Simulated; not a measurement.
# Zn8Cl4N4, a composed functional: a self-consistent calculation at fixed positions

Program: an electronic-structure code (development build), plane waves with its own PAW datasets. The cell is strained, with displaced atoms. It was generated, and needn't be a real material.

## Input

Lengths are in Å, energies in eV and positions fractional. Keys for the starting density, mixing and convergence are left out.

```yaml
crystal:
  lattice:
    - [6.154796, -0.058972, 0.032442]
    - [-0.07105, 7.366436, 0.070267]
    - [0.031401, 0.056449, 6.008723]
  atoms:
    - { symbol: Zn, position: [0.352708, 0.319716, 0.683465] }
    - { symbol: Zn, position: [0.631271, 0.685914, 0.170341] }
    - { symbol: Zn, position: [0.115491, 0.820409, 0.169049] }
    - { symbol: Zn, position: [0.838868, 0.169465, 0.670638] }
    - { symbol: Zn, position: [0.024689, 0.454108, 0.324849] }
    - { symbol: Zn, position: [0.975659, 0.541659, 0.823277] }
    - { symbol: Zn, position: [0.47487, 0.959602, 0.825877] }
    - { symbol: Zn, position: [0.525248, 0.035667, 0.327515] }
    - { symbol: Cl, position: [0.584331, 0.609104, 0.631652] }
    - { symbol: Cl, position: [0.424027, 0.388718, 0.125626] }
    - { symbol: Cl, position: [0.912716, 0.134263, 0.128902] }
    - { symbol: Cl, position: [0.086655, 0.874183, 0.633256] }
    - { symbol: "N", position: [0.065696, 0.378581, 0.623901] }
    - { symbol: "N", position: [0.914054, 0.630532, 0.116754] }
    - { symbol: "N", position: [0.42309, 0.868478, 0.145221] }
    - { symbol: "N", position: [0.55041, 0.136107, 0.618482] }
kpoints:
  mp_grid: { grid: [3, 3, 3], shift: [0.5, 0.5, 0.5] }
magnetization:
  spin_polarized: false
scf:
  occupations: { method: gaussian, width: 0.1261 }
  lower_state_search: "off"
hamiltonian:
  pseudopotentials: { kind: paw }
  xc:
    exchange: { pbe: { weight: 1.0, kappa: 0.995, mu: 0.1308 } }
    correlation: lyp
basis:
  ecutwfc: 420
```

## Result

- Free energy: -32007.2910 eV per cell, -2000.4557 eV per atom (its zero depends on the PAW datasets)
- Energy extrapolated to zero smearing: -32007.2910 eV per cell
- Valence electrons: 144
- k-points at the start of the run: 14
- Spin: not polarised

Electrons near each atom are the smooth valence density's integral over a sphere (radii in Å: Zn 1.40, Cl 1.28, N 1.02). The spheres may overlap, only waves up to 11 Å⁻¹ are summed, and the values aren't ionic charges.

| Atom | Electrons |
|---|---|
| Zn 1 | 11.76 |
| Zn 2 | 11.85 |
| Zn 3 | 11.63 |
| Zn 4 | 11.57 |
| Zn 5 | 11.62 |
| Zn 6 | 11.79 |
| Zn 7 | 11.58 |
| Zn 8 | 11.86 |
| Cl 9 | 6.19 |
| Cl 10 | 6.19 |
| Cl 11 | 6.17 |
| Cl 12 | 6.17 |
| N 13 | 5.00 |
| N 14 | 5.01 |
| N 15 | 5.00 |
| N 16 | 5.06 |

Long-wave Fourier components of the smooth valence density, as its integral over the cell times exp(-iG·r), in electrons:

| h k l | d, Å | Re | Im |
|---|---|---|---|
| 0 1 0 | 7.364 | -0.21 | 0.34 |
| 1 0 0 | 6.154 | -0.57 | 1.36 |
| 0 0 1 | 6.008 | 0.53 | 0.43 |
| 1 -1 0 | 4.768 | -24.7 | -0.32 |
| 0 1 1 | 4.699 | 20.7 | 19.8 |
| 1 1 0 | 4.678 | -25.1 | 1.76 |
| 0 1 -1 | 4.612 | -22.3 | 21.0 |
| 1 0 1 | 4.322 | 1.83 | -0.47 |
| 1 0 -1 | 4.276 | -0.29 | 1.06 |
| 1 -1 -1 | 3.742 | 4.53 | -6.39 |
| 1 1 1 | 3.728 | -6.12 | -7.02 |
| 1 -1 1 | 3.727 | -0.24 | -7.81 |
| 0 2 0 | 3.682 | 9.15 | 0.72 |
| 1 1 -1 | 3.655 | 6.89 | -6.56 |

This state isn't known to be the ground state.
